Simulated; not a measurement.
# TeNi2O6, r2SCAN: a self-consistent calculation at fixed positions

Program: an electronic-structure code (development build), plane waves with its own PAW datasets. The cell is a crystal's, with a point defect. It was generated, and needn't be a real material.

## Input

Lengths are in Å, energies in eV and positions fractional. Keys for the starting density, mixing and convergence are left out.

```yaml
crystal:
  lattice:
    - [2.508024, 4.549969, -0.003327]
    - [-2.436104, 4.508446, -0.071105]
    - [-2.399194, 1.450369, 4.721093]
  atoms:
    - { symbol: Te, position: [0.684483, 0.620927, 0.088078] }
    - { symbol: Ni, position: [0.522326, 0.031029, 0.515736] }
    - { symbol: Ni, position: [0.199775, 0.56085, 0.594686] }
    - { symbol: O, position: [0.896984, 0.503987, 0.847144] }
    - { symbol: O, position: [0.650071, 0.987385, 0.86749] }
    - { symbol: O, position: [0.231537, 0.781729, 0.819081] }
    - { symbol: O, position: [0.439956, 0.700227, 0.328016] }
    - { symbol: O, position: [0.850325, 0.108136, 0.360008] }
    - { symbol: O, position: [0.123517, 0.469061, 0.341629] }
  symmetry: { detect: false, time_reversal: true }
kpoints:
  mp_grid: { grid: [4, 5, 4], shift: [0.0, 0.5, 0.5] }
magnetization:
  spin_polarized: true
scf:
  occupations: { method: fermi_dirac }
  lower_state_search: "off"
hamiltonian:
  pseudopotentials: { kind: paw }
  xc: r2scan
basis:
  ecutwfc: 500
```

## Result

- Free energy: -22083.4147 eV per cell, -2453.7127 eV per atom (its zero depends on the PAW datasets)
- Energy extrapolated to zero smearing: -22083.3536 eV per cell
- Valence electrons: 88
- k-points at the start of the run: 40
- Spin: collinear
- Total spin moment of the cell: about 0.4 μB

Electrons near each atom are the smooth valence density's integral over a sphere (radii in Å: Te 1.40, Ni 1.38, O 0.95). The spheres may overlap, only waves up to 11 Å⁻¹ are summed, and the values aren't ionic charges. The spin moments are the program's own, from other spheres that don't overlap.

| Atom | Electrons | Spin moment, μB |
|---|---|---|
| Te 1 | 15.77 | 0.00 |
| Ni 2 | 17.73 | -1.46 |
| Ni 3 | 17.87 | 1.24 |
| O 4 | 5.81 | -0.01 |
| O 5 | 6.00 | -0.03 |
| O 6 | 5.37 | 0.69 |
| O 7 | 5.74 | 0.01 |
| O 8 | 5.64 | -0.04 |
| O 9 | 5.72 | 0.01 |

Long-wave Fourier components of the smooth valence density, as its integral over the cell times exp(-iG·r), in electrons:

| h k l | d, Å | Re | Im |
|---|---|---|---|
| 0 0 1 | 4.766 | -18.1 | 3.80 |
| 1 1 0 | 4.338 | -15.7 | 9.98 |
| 1 0 0 | 4.197 | -11.1 | -0.80 |
| 0 1 1 | 4.090 | -10.8 | 8.58 |
| 1 1 1 | 3.797 | -9.04 | -28.6 |
| 0 1 0 | 3.742 | -8.46 | 15.8 |
| 1 0 -1 | 3.702 | -4.07 | 16.4 |
| 1 1 -1 | 2.829 | 17.0 | -18.8 |
| 1 0 1 | 2.788 | 14.2 | 20.5 |
| 0 1 2 | 2.710 | 13.0 | 10.9 |
| 2 1 0 | 2.596 | 26.3 | -4.19 |
| 1 2 1 | 2.557 | 16.9 | -3.08 |
| 1 -1 -1 | 2.471 | 18.5 | -0.93 |
| 0 1 -1 | 2.417 | -3.25 | 5.08 |

This state isn't known to be the ground state.
